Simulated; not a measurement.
# Gd4Mo4C6, a composed functional: a self-consistent calculation at fixed positions

Program: an electronic-structure code (development build), plane waves with its own PAW datasets. The cell is strained, with displaced atoms. It was generated, and needn't be a real material.

## Input

Lengths are in Å, energies in eV and positions fractional. Keys for the starting density, mixing and convergence are left out.

```yaml
crystal:
  lattice:
    - [-0.006226, 6.694354, 0.025169]
    - [5.943037, -1.679091, -0.04753]
    - [2.298309, -0.021936, -5.248844]
  atoms:
    - { symbol: Gd, position: [0.174081, 0.760391, 0.818801] }
    - { symbol: Gd, position: [0.690361, 0.736902, 0.827345] }
    - { symbol: Gd, position: [0.31716, 0.198136, 0.208034] }
    - { symbol: Gd, position: [0.808257, 0.226632, 0.188579] }
    - { symbol: Mo, position: [0.067757, 0.2977, 0.686108] }
    - { symbol: Mo, position: [0.59761, 0.353962, 0.681194] }
    - { symbol: Mo, position: [0.426072, 0.70668, 0.304821] }
    - { symbol: Mo, position: [0.937847, 0.672944, 0.323458] }
    - { symbol: C, position: [0.132621, 0.532916, 0.239621] }
    - { symbol: C, position: [0.615625, 0.507176, 0.257599] }
    - { symbol: C, position: [0.39119, 0.528003, 0.677333] }
    - { symbol: C, position: [0.877843, 0.488262, 0.714234] }
    - { symbol: C, position: [0.033058, 0.002574, 0.021204] }
    - { symbol: C, position: [0.511629, 0.016327, 0.984961] }
kpoints:
  mp_grid: { grid: [3, 4, 4], shift: [0.0, 0.5, 0.5] }
magnetization:
  spin_polarized: false
scf:
  occupations: { method: fermi_dirac }
  lower_state_search: "off"
hamiltonian:
  pseudopotentials: { kind: paw }
  xc: { exchange: { pbe: 0.44, rpw86: 0.56 }, correlation: pbe }
basis:
  ecutwfc: 420
```

## Result

- Free energy: -58876.9598 eV per cell, -4205.4971 eV per atom (its zero depends on the PAW datasets)
- Energy extrapolated to zero smearing: -58875.5965 eV per cell
- Valence electrons: 152
- k-points at the start of the run: 24
- Spin: not polarised

Electrons near each atom are the smooth valence density's integral over a sphere (radii in Å: Gd 1.40, Mo 1.40, C 1.06). The spheres may overlap, only waves up to 11 Å⁻¹ are summed, and the values aren't ionic charges.

| Atom | Electrons |
|---|---|
| Gd 1 | 16.09 |
| Gd 2 | 16.13 |
| Gd 3 | 15.98 |
| Gd 4 | 15.99 |
| Mo 5 | 12.97 |
| Mo 6 | 13.47 |
| Mo 7 | 13.27 |
| Mo 8 | 13.34 |
| C 9 | 4.07 |
| C 10 | 3.92 |
| C 11 | 4.06 |
| C 12 | 4.28 |
| C 13 | 3.89 |
| C 14 | 3.86 |

Long-wave Fourier components of the smooth valence density, as its integral over the cell times exp(-iG·r), in electrons:

| h k l | d, Å | Re | Im |
|---|---|---|---|
| 1 0 0 | 6.399 | 1.63 | 1.65 |
| 0 1 0 | 5.426 | -18.9 | 2.81 |
| 0 0 1 | 5.233 | 9.18 | -2.10 |
| 1 -1 0 | 4.910 | -2.41 | -6.74 |
| 0 1 1 | 4.892 | 2.92 | -4.92 |
| 1 0 1 | 4.295 | -3.32 | 3.86 |
| 1 -1 -1 | 4.224 | -0.98 | -5.99 |
| 1 0 -1 | 3.844 | 3.35 | -1.58 |
| 1 1 0 | 3.644 | 3.04 | -7.47 |
| 1 1 1 | 3.619 | 2.57 | 3.19 |
| 2 0 0 | 3.200 | -5.46 | -4.01 |
| 2 -1 0 | 3.197 | -14.9 | 1.52 |
| 0 1 -1 | 3.175 | 26.1 | 8.52 |
| 1 -1 1 | 3.163 | -0.77 | 3.79 |

This state isn't known to be the ground state.
